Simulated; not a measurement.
# Mn2Ca2Ge2, PBE: a self-consistent calculation at fixed positions

Program: an electronic-structure code (development build), plane waves with its own PAW datasets. The cell matches entry 9008361 of the Crystallography Open Database, at 1.018 times its volume per atom.

## Input

Lengths are in Å, energies in eV and positions fractional. Keys for the starting density, mixing and convergence are left out.

```yaml
crystal:
  lattice:
    - [4.255914, 0.0, 0.0]
    - [0.0, 4.255914, 0.0]
    - [0.0, 0.0, 7.314537]
  atoms:
    - { symbol: Mn, position: [0.0, 0.0, 0.0] }
    - { symbol: Mn, position: [0.5, 0.5, 0.0] }
    - { symbol: Ca, position: [0.5, 0.0, 0.6616] }
    - { symbol: Ca, position: [0.0, 0.5, 0.3384] }
    - { symbol: Ge, position: [0.5, 0.0, 0.2197] }
    - { symbol: Ge, position: [0.0, 0.5, 0.7803] }
kpoints:
  mp_grid: { grid: [4, 4, 3], shift: [0.5, 0.5, 0.0] }
magnetization:
  spin_polarized: false
scf:
  occupations: { method: fermi_dirac }
  lower_state_search: "off"
hamiltonian:
  pseudopotentials: { kind: paw }
  xc: pbe
basis:
  ecutwfc: 420
```

## Result

- Free energy: -20021.6347 eV per cell, -3336.9391 eV per atom (its zero depends on the PAW datasets)
- Energy extrapolated to zero smearing: -20021.4620 eV per cell
- Valence electrons: 78
- k-points at the start of the run: 6
- Spin: not polarised

Electrons near each atom are the smooth valence density's integral over a sphere (radii in Å: Mn 1.40, Ca 1.40, Ge 1.40). The spheres may overlap, only waves up to 11 Å⁻¹ are summed, and the values aren't ionic charges.

| Atom | Electrons |
|---|---|
| Mn 1 | 14.24 |
| Mn 2 | 14.24 |
| Ca 3 | 8.45 |
| Ca 4 | 8.45 |
| Ge 5 | 12.97 |
| Ge 6 | 12.97 |

Long-wave Fourier components of the smooth valence density, as its integral over the cell times exp(-iG·r), in electrons:

| h k l | d, Å | Re | Im |
|---|---|---|---|
| 0 0 1 | 7.314 | 23.8 | 0.00 |
| 0 1 1 | 3.679 | 0.00 | -10.1 |
| 0 1 -1 | 3.679 | 0.00 | 10.1 |
| 1 0 1 | 3.679 | 0.00 | 10.1 |
| 1 0 -1 | 3.679 | 0.00 | -10.1 |
| 0 0 2 | 3.657 | -2.77 | 0.00 |
| 1 1 0 | 3.009 | -9.88 | 0.00 |
| 1 -1 0 | 3.009 | -9.88 | 0.00 |
| 1 1 1 | 2.783 | 21.9 | 0.00 |
| 1 1 -1 | 2.783 | 21.9 | 0.00 |
| 1 -1 1 | 2.783 | 21.9 | 0.00 |
| 1 -1 -1 | 2.783 | 21.9 | 0.00 |
| 0 1 2 | 2.774 | 0.00 | -16.1 |
| 0 1 -2 | 2.774 | 0.00 | 16.1 |

This state isn't known to be the ground state.
